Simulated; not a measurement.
# EuAg4Sb, PBEsol: a self-consistent calculation at fixed positions

Program: an electronic-structure code (development build), plane waves with its own PAW datasets. The cell is a crystal's, with a point defect. It was generated, and needn't be a real material.

## Input

Lengths are in Å, energies in eV and positions fractional. Keys for the starting density, mixing and convergence are left out.

```yaml
crystal:
  lattice:
    - [2.308714, 3.88423, -0.019278]
    - [-2.418931, 3.947864, -0.072835]
    - [0.130043, -2.703348, 7.835614]
  atoms:
    - { symbol: Eu, position: [0.982553, 0.995927, 0.00121] }
    - { symbol: Ag, position: [0.11388, 0.159908, 0.417759] }
    - { symbol: Ag, position: [0.841699, 0.862481, 0.562479] }
    - { symbol: Ag, position: [0.443829, 0.439315, 0.296932] }
    - { symbol: Ag, position: [0.552535, 0.580691, 0.688642] }
    - { symbol: Sb, position: [0.706267, 0.748818, 0.227425] }
kpoints:
  mp_grid: { grid: [5, 5, 3], shift: [0.5, 0.5, 0.0] }
magnetization:
  spin_polarized: false
scf:
  occupations: { method: fermi_dirac }
  lower_state_search: "off"
hamiltonian:
  pseudopotentials: { kind: paw }
  xc: pbesol
basis:
  ecutwfc: 420
```

## Result

- Free energy: -45154.8772 eV per cell, -7525.8129 eV per atom (its zero depends on the PAW datasets)
- Energy extrapolated to zero smearing: -45154.3952 eV per cell
- Valence electrons: 108
- k-points at the start of the run: 38
- Spin: not polarised

Electrons near each atom are the smooth valence density's integral over a sphere (radii in Å: Eu 1.40, Ag 1.40, Sb 1.40). The spheres may overlap, only waves up to 11 Å⁻¹ are summed, and the values aren't ionic charges.

| Atom | Electrons |
|---|---|
| Eu 1 | 14.69 |
| Ag 2 | 18.07 |
| Ag 3 | 18.11 |
| Ag 4 | 18.24 |
| Ag 5 | 17.94 |
| Sb 6 | 13.34 |

Long-wave Fourier components of the smooth valence density, as its integral over the cell times exp(-iG·r), in electrons:

| h k l | d, Å | Re | Im |
|---|---|---|---|
| 0 0 1 | 7.802 | -26.5 | -16.1 |
| 0 1 0 | 4.012 | 2.59 | 11.6 |
| 1 0 0 | 3.946 | 0.10 | 14.0 |
| 0 1 -1 | 3.904 | 16.5 | 0.35 |
| 0 0 2 | 3.901 | -3.56 | -3.25 |
| 1 1 -1 | 3.875 | 4.92 | -6.17 |
| 1 0 -1 | 3.775 | 11.7 | -1.19 |
| 1 1 0 | 3.686 | 15.3 | -2.92 |
| 1 0 1 | 3.312 | -5.21 | -0.02 |
| 0 1 1 | 3.306 | -6.78 | 1.87 |
| 1 1 -2 | 3.289 | -7.19 | 3.27 |
| 0 1 -2 | 3.132 | 11.7 | -8.72 |
| 1 0 -2 | 3.029 | 17.9 | -8.81 |
| 1 1 1 | 2.969 | 10.8 | 8.32 |

This state isn't known to be the ground state.
